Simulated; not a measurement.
# Cd4O6, PBE0: a self-consistent calculation at fixed positions

Program: an electronic-structure code (development build), plane waves with its own PAW datasets. The cell is a known structure type with other elements put in, at an estimated volume. It was generated, and needn't be a real material.

## Input

Lengths are in Å, energies in eV and positions fractional. Keys for the starting density, mixing and convergence are left out.

```yaml
crystal:
  lattice:
    - [2.675374, 4.633883, 0.0]
    - [-2.675374, 4.633883, 0.0]
    - [0.0, -3.089255, 4.716568]
  atoms:
    - { symbol: Cd, position: [0.35731, 0.35731, 0.07193] }
    - { symbol: Cd, position: [0.14269, 0.14269, 0.42807] }
    - { symbol: Cd, position: [0.64269, 0.64269, 0.92807] }
    - { symbol: Cd, position: [0.85731, 0.85731, 0.57193] }
    - { symbol: O, position: [0.548, 0.952, 0.75] }
    - { symbol: O, position: [0.25, 0.548, 0.75] }
    - { symbol: O, position: [0.952, 0.25, 0.75] }
    - { symbol: O, position: [0.452, 0.048, 0.25] }
    - { symbol: O, position: [0.75, 0.452, 0.25] }
    - { symbol: O, position: [0.048, 0.75, 0.25] }
kpoints:
  mp_grid: { grid: [3, 3, 2], shift: [0, 0, 0] }
magnetization:
  spin_polarized: false
scf:
  occupations: { method: fermi_dirac }
hamiltonian:
  pseudopotentials: { kind: paw }
  xc: pbe0
basis:
  ecutwfc: 420
```

## Result

The hybrid ran on the mesh above. Its free energy and density were then corrected to a 4×4×4 mesh, by adding the change that a PBE run showed between the two meshes.

- Free energy: -36418.4874 eV per cell, -3641.8487 eV per atom (its zero depends on the PAW datasets)
- Valence electrons: 116
- k-points at the start of the run: 8
- Spin: not polarised

Electrons near each atom are the smooth valence density's integral over a sphere (radii in Å: Cd 1.40, O 0.95). The spheres may overlap, only waves up to 11 Å⁻¹ are summed, and the values aren't ionic charges.

| Atom | Electrons |
|---|---|
| Cd 1 | 19.18 |
| Cd 2 | 19.18 |
| Cd 3 | 19.18 |
| Cd 4 | 19.18 |
| O 5 | 5.65 |
| O 6 | 5.65 |
| O 7 | 5.65 |
| O 8 | 5.65 |
| O 9 | 5.65 |
| O 10 | 5.65 |

Long-wave Fourier components of the smooth valence density, as its integral over the cell times exp(-iG·r), in electrons:

| h k l | d, Å | Re | Im |
|---|---|---|---|
| 0 1 -1 | 3.876 | -17.7 | 0.00 |
| 1 1 0 | 3.876 | -17.7 | 0.00 |
| 1 0 -1 | 3.876 | -17.7 | 0.00 |
| 0 1 1 | 2.812 | -42.8 | 0.00 |
| 1 0 1 | 2.812 | -42.8 | 0.00 |
| 1 1 -2 | 2.812 | -42.8 | 0.00 |
| 1 2 -1 | 2.675 | 37.9 | 0.00 |
| 1 -1 0 | 2.675 | 37.9 | 0.00 |
| 2 1 -1 | 2.675 | 37.9 | 0.00 |
| 0 1 -2 | 2.415 | 0.02 | 0.00 |
| 1 0 -2 | 2.415 | -0.02 | 0.00 |
| 0 0 2 | 2.358 | 5.53 | 0.00 |
| 1 2 0 | 2.327 | -17.9 | 0.00 |
| 1 2 -2 | 2.327 | 17.9 | 0.00 |

This state isn't known to be the ground state.
